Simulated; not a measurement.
# HCl, PBE: a self-consistent calculation at fixed positions

Program: an electronic-structure code (development build), plane waves with its own PAW datasets. The system is an isolated atom, molecule or cluster in a periodic box.

## Input

Lengths are in Å, energies in eV and positions fractional. Keys for the starting density, mixing and convergence are left out.

```yaml
crystal:
  lattice:
    - [11.790916, 0.0, 0.0]
    - [0.0, 10.375173, 0.0]
    - [0.0, 0.0, 10.542732]
  atoms:
    - { symbol: H, position: [0.885634, 0.834197, 0.541365] }
    - { symbol: Cl, position: [0.864097, 0.950597, 0.438269] }
kpoints:
  mp_grid: { grid: [1, 1, 1], shift: [0.0, 0.0, 0.0] }
magnetization:
  spin_polarized: false
scf:
  occupations: { method: cold, width: 0.0372 }
  lower_state_search: "off"
hamiltonian:
  pseudopotentials: { kind: paw }
  xc: pbe
basis:
  ecutwfc: 420
```

## Result

- Free energy: -1095.1759 eV per cell, -547.5880 eV per atom (its zero depends on the PAW datasets)
- Energy extrapolated to zero smearing: -1095.1759 eV per cell
- Valence electrons: 8
- k-points at the start of the run: 1
- Spin: not polarised

Electrons near each atom are the smooth valence density's integral over a sphere (radii in Å: H 0.66, Cl 1.28). The spheres may overlap, only waves up to 11 Å⁻¹ are summed, and the values aren't ionic charges.

| Atom | Electrons |
|---|---|
| H 1 | 0.48 |
| Cl 2 | 6.06 |

Long-wave Fourier components of the smooth valence density, as its integral over the cell times exp(-iG·r), in electrons:

| h k l | d, Å | Re | Im |
|---|---|---|---|
| 1 0 0 | 11.791 | 5.08 | 5.66 |
| 0 0 1 | 10.543 | -7.03 | -2.35 |
| 0 1 0 | 10.375 | 6.84 | 2.75 |
| 1 0 1 | 7.859 | -2.77 | -6.44 |
| 1 0 -1 | 7.859 | -6.16 | -3.51 |
| 1 1 0 | 7.789 | 2.39 | 6.63 |
| 1 -1 0 | 7.789 | 6.24 | 3.08 |
| 0 1 1 | 7.395 | -5.36 | -4.58 |
| 0 1 -1 | 7.395 | -6.64 | -0.27 |
| 1 1 1 | 6.265 | -0.16 | -6.71 |
| 1 1 -1 | 6.265 | -4.02 | -4.96 |
| 1 -1 1 | 6.265 | -4.33 | -4.51 |
| 1 -1 -1 | 6.265 | -6.64 | -0.88 |
| 2 0 0 | 5.896 | -0.70 | 6.51 |

This state isn't known to be the ground state.
